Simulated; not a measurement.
# Pb2Dy2Au2, PBE: a self-consistent calculation at fixed positions

Program: an electronic-structure code (development build), plane waves with its own PAW datasets. The cell is strained, with displaced atoms. It was generated, and needn't be a real material.

## Input

Lengths are in Å, energies in eV and positions fractional. Keys for the starting density, mixing and convergence are left out.

```yaml
crystal:
  lattice:
    - [-3.334003, 0.007893, 3.421791]
    - [3.222766, -0.095631, 3.310554]
    - [-0.103525, 6.797301, -0.087738]
  atoms:
    - { symbol: Pb, position: [0.939586, 0.012127, 0.025111] }
    - { symbol: Pb, position: [0.551063, 0.456259, 0.529529] }
    - { symbol: Dy, position: [0.005141, 0.011157, 0.544151] }
    - { symbol: Dy, position: [0.579282, 0.530123, 0.011801] }
    - { symbol: Au, position: [0.067674, 0.528228, 0.244358] }
    - { symbol: Au, position: [0.48444, 0.038722, 0.746053] }
kpoints:
  mp_grid: { grid: [4, 4, 3], shift: [0.5, 0.5, 0.0] }
magnetization:
  spin_polarized: false
scf:
  occupations: { method: fermi_dirac }
  lower_state_search: "off"
hamiltonian:
  pseudopotentials: { kind: paw }
  xc: pbe
basis:
  ecutwfc: 420
```

## Result

- Free energy: -71316.7774 eV per cell, -11886.1296 eV per atom (its zero depends on the PAW datasets)
- Energy extrapolated to zero smearing: -71315.9846 eV per cell
- Valence electrons: 106
- k-points at the start of the run: 24
- Spin: not polarised

Electrons near each atom are the smooth valence density's integral over a sphere (radii in Å: Pb 1.40, Dy 1.40, Au 1.40). The spheres may overlap, only waves up to 11 Å⁻¹ are summed, and the values aren't ionic charges.

| Atom | Electrons |
|---|---|
| Pb 1 | 12.24 |
| Pb 2 | 12.25 |
| Dy 3 | 18.00 |
| Dy 4 | 18.03 |
| Au 5 | 17.97 |
| Au 6 | 18.16 |

Long-wave Fourier components of the smooth valence density, as the integral over the cell of the density times exp(-iG·r), in electrons:

| h k l | d, Å | Re | Im |
|---|---|---|---|
| 0 0 1 | 6.793 | 0.89 | 3.90 |
| 1 0 0 | 4.776 | 0.45 | 6.58 |
| 0 1 0 | 4.616 | 0.37 | -2.73 |
| 1 0 1 | 3.914 | -12.7 | -17.1 |
| 1 0 -1 | 3.899 | -5.17 | 32.8 |
| 0 1 -1 | 3.892 | -18.1 | -23.8 |
| 0 1 1 | 3.748 | -4.71 | 34.6 |
| 0 0 2 | 3.397 | 15.4 | -16.5 |
| 1 1 0 | 3.364 | 17.1 | 1.19 |
| 1 -1 0 | 3.276 | 16.2 | -5.70 |
| 1 1 -1 | 3.047 | -7.94 | -5.10 |
| 1 -1 1 | 2.988 | 7.89 | 6.25 |
| 1 1 1 | 2.983 | 2.35 | -2.92 |
| 1 -1 -1 | 2.915 | -7.13 | 0.17 |

This state isn't known to be the ground state. Spin polarisation was switched off, and a magnetic state may lie much lower.
